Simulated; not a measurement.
# Tl8Ca4O16, r2SCAN: a self-consistent calculation at fixed positions

Program: an electronic-structure code (development build), plane waves with its own PAW datasets. The cell is a slab in vacuum. It was generated, and needn't be a real material.

## Input

Lengths are in Å, energies in eV and positions fractional. Keys for the starting density, mixing and convergence are left out.

```yaml
crystal:
  lattice:
    - [11.178629, 0.0, 0.0]
    - [0.039212, 5.828357, 0.0]
    - [0.0, 0.0, 14.285824]
  atoms:
    - { symbol: Tl, position: [0.112491, 0.331678, 0.094942] }
    - { symbol: Tl, position: [0.202345, 0.488381, 0.286428] }
    - { symbol: Tl, position: [0.582865, 0.748864, 0.032879] }
    - { symbol: Tl, position: [0.690855, 0.896885, 0.242989] }
    - { symbol: Tl, position: [0.020968, 0.873146, 0.17181] }
    - { symbol: Tl, position: [0.079954, 0.965986, 0.387413] }
    - { symbol: Tl, position: [0.431018, 0.2185, 0.009506] }
    - { symbol: Tl, position: [0.52306, 0.402107, 0.224514] }
    - { symbol: Ca, position: [0.338778, 0.893717, 0.219096] }
    - { symbol: Ca, position: [0.453511, 0.07488, 0.42243] }
    - { symbol: Ca, position: [0.794781, 0.273885, 0.05083] }
    - { symbol: Ca, position: [0.868692, 0.376604, 0.266151] }
    - { symbol: O, position: [0.695635, 0.544206, 0.147934] }
    - { symbol: O, position: [0.781012, 0.655121, 0.384256] }
    - { symbol: O, position: [0.196064, 0.670842, 0.160597] }
    - { symbol: O, position: [0.296226, 0.818356, 0.353282] }
    - { symbol: O, position: [0.416263, 0.641551, 0.093324] }
    - { symbol: O, position: [0.501677, 0.737041, 0.308879] }
    - { symbol: O, position: [0.906031, 0.527543, 0.105972] }
    - { symbol: O, position: [0.007899, 0.625238, 0.355086] }
    - { symbol: O, position: [0.003762, 0.003813, 0.018507] }
    - { symbol: O, position: [0.124858, 0.140323, 0.236101] }
    - { symbol: O, position: [0.5751, 0.110346, 0.127588] }
    - { symbol: O, position: [0.680627, 0.218159, 0.35975] }
    - { symbol: O, position: [0.273804, 0.113299, 0.078603] }
    - { symbol: O, position: [0.381861, 0.225905, 0.301574] }
    - { symbol: O, position: [0.852789, 0.06884, 0.199156] }
    - { symbol: O, position: [0.934742, 0.182677, 0.412702] }
kpoints:
  mp_grid: { grid: [2, 3, 1], shift: [0.5, 0.5, 0.0] }
magnetization:
  spin_polarized: false
scf:
  occupations: { method: methfessel_paxton, width: 0.1206 }
  lower_state_search: "off"
hamiltonian:
  pseudopotentials: { kind: paw }
  xc: r2scan
basis:
  ecutwfc: 500
```

## Result

- Free energy: -108030.9467 eV per cell, -3858.2481 eV per atom (its zero depends on the PAW datasets)
- Energy extrapolated to zero smearing: -108030.9490 eV per cell
- Valence electrons: 240
- k-points at the start of the run: 3
- Spin: not polarised

Electrons near each atom are the smooth valence density's integral over a sphere (radii in Å: Tl 1.40, Ca 1.40, O 0.95). The spheres may overlap, only waves up to 11 Å⁻¹ are summed, and the values aren't ionic charges.

| Atom | Electrons |
|---|---|
| Tl 1 | 11.16 |
| Tl 2 | 11.24 |
| Tl 3 | 11.26 |
| Tl 4 | 11.10 |
| Tl 5 | 11.24 |
| Tl 6 | 11.26 |
| Tl 7 | 11.23 |
| Tl 8 | 11.18 |
| Ca 9 | 8.83 |
| Ca 10 | 8.44 |
| Ca 11 | 8.52 |
| Ca 12 | 8.62 |
| O 13 | 5.54 |
| O 14 | 5.23 |
| O 15 | 5.62 |
| O 16 | 5.54 |
| O 17 | 5.51 |
| O 18 | 5.49 |
| O 19 | 5.53 |
| O 20 | 5.44 |
| O 21 | 5.40 |
| O 22 | 5.63 |
| O 23 | 5.56 |
| O 24 | 5.35 |
| O 25 | 5.56 |
| O 26 | 5.64 |
| O 27 | 5.68 |
| O 28 | 5.40 |

Long-wave Fourier components of the smooth valence density, as its integral over the cell times exp(-iG·r), in electrons:

| h k l | d, Å | Re | Im |
|---|---|---|---|
| 0 0 1 | 14.286 | 42.3 | -162 |
| 1 0 0 | 11.178 | -1.82 | -6.42 |
| 1 0 1 | 8.804 | -16.7 | -1.91 |
| 1 0 -1 | 8.804 | -5.05 | 7.06 |
| 0 0 2 | 7.143 | -27.4 | -16.6 |
| 1 0 2 | 6.019 | -1.31 | 4.32 |
| 1 0 -2 | 6.019 | -8.90 | 3.75 |
| 0 1 0 | 5.828 | 15.2 | -10.8 |
| 2 0 0 | 5.589 | 19.0 | -5.14 |
| 0 1 1 | 5.396 | -7.47 | -13.9 |
| 0 1 -1 | 5.396 | -7.41 | -4.36 |
| 2 0 1 | 5.205 | -1.10 | -6.96 |
| 2 0 -1 | 5.205 | 13.6 | -2.60 |
| 1 1 0 | 5.182 | 2.42 | -10.8 |

This state isn't known to be the ground state.
